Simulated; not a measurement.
# YGa4Ti2, HSE06: a self-consistent calculation at fixed positions

Program: an electronic-structure code (development build), plane waves with its own PAW datasets. The cell is strained, with displaced atoms. It was generated, and needn't be a real material.

## Input

Lengths are in Å, energies in eV and positions fractional. Keys for the starting density, mixing and convergence are left out.

```yaml
crystal:
  lattice:
    - [-3.524753, 3.502115, 2.805297]
    - [3.449868, -3.487422, 2.69566]
    - [3.556788, 3.519456, -2.787314]
  atoms:
    - { symbol: "Y", position: [0.961315, 0.93911, 0.983489] }
    - { symbol: Ga, position: [0.280885, 0.316228, 0.605772] }
    - { symbol: Ga, position: [0.289163, 0.664555, 0.96891] }
    - { symbol: Ga, position: [0.688911, 0.675328, 0.376372] }
    - { symbol: Ga, position: [0.6743, 0.296821, 0.007557] }
    - { symbol: Ti, position: [0.78535, 0.267643, 0.541125] }
    - { symbol: Ti, position: [0.235905, 0.733516, 0.506806] }
kpoints:
  mp_grid: { grid: [3, 3, 2], shift: [0, 0, 0] }
magnetization:
  spin_polarized: false
scf:
  occupations: { method: cold, width: 0.0574 }
hamiltonian:
  pseudopotentials: { kind: paw }
  xc: hse06
basis:
  ecutwfc: 420
```

## Result

The hybrid ran on the mesh above. Its free energy and density were then corrected to a 4×4×4 mesh, by adding the change that a PBE run showed between the two meshes.

- Free energy: -23985.9074 eV per cell, -3426.5582 eV per atom (its zero depends on the PAW datasets)
- Valence electrons: 87
- k-points at the start of the run: 10
- Spin: not polarised

Electrons near each atom are the smooth valence density's integral over a sphere (radii in Å: Y 1.40, Ga 1.40, Ti 1.40). The spheres may overlap, only waves up to 11 Å⁻¹ are summed, and the values aren't ionic charges.

| Atom | Electrons |
|---|---|
| Y 1 | 8.80 |
| Ga 2 | 12.14 |
| Ga 3 | 12.14 |
| Ga 4 | 12.05 |
| Ga 5 | 12.04 |
| Ti 6 | 10.81 |
| Ti 7 | 10.76 |

Long-wave Fourier components of the smooth valence density, as its integral over the cell times exp(-iG·r), in electrons:

| h k l | d, Å | Re | Im |
|---|---|---|---|
| 0 0 1 | 4.982 | -5.93 | 4.50 |
| 1 -1 0 | 4.936 | -5.50 | 1.74 |
| 1 0 -1 | 4.383 | -12.5 | 0.20 |
| 1 0 0 | 4.341 | -3.54 | 0.15 |
| 0 1 -1 | 4.318 | -4.98 | 1.92 |
| 0 1 0 | 4.271 | -12.9 | 1.45 |
| 1 -1 1 | 3.511 | -10.2 | -6.83 |
| 1 -1 -1 | 3.502 | -2.81 | 0.79 |
| 1 0 -2 | 2.756 | 9.80 | 0.01 |
| 1 1 -1 | 2.750 | 25.6 | 5.27 |
| 2 -1 -1 | 2.747 | 12.8 | -0.45 |
| 0 1 -2 | 2.742 | 17.3 | 0.04 |
| 2 -1 0 | 2.738 | 15.1 | 2.18 |
| 1 0 1 | 2.725 | 11.3 | 3.79 |

This state isn't known to be the ground state.
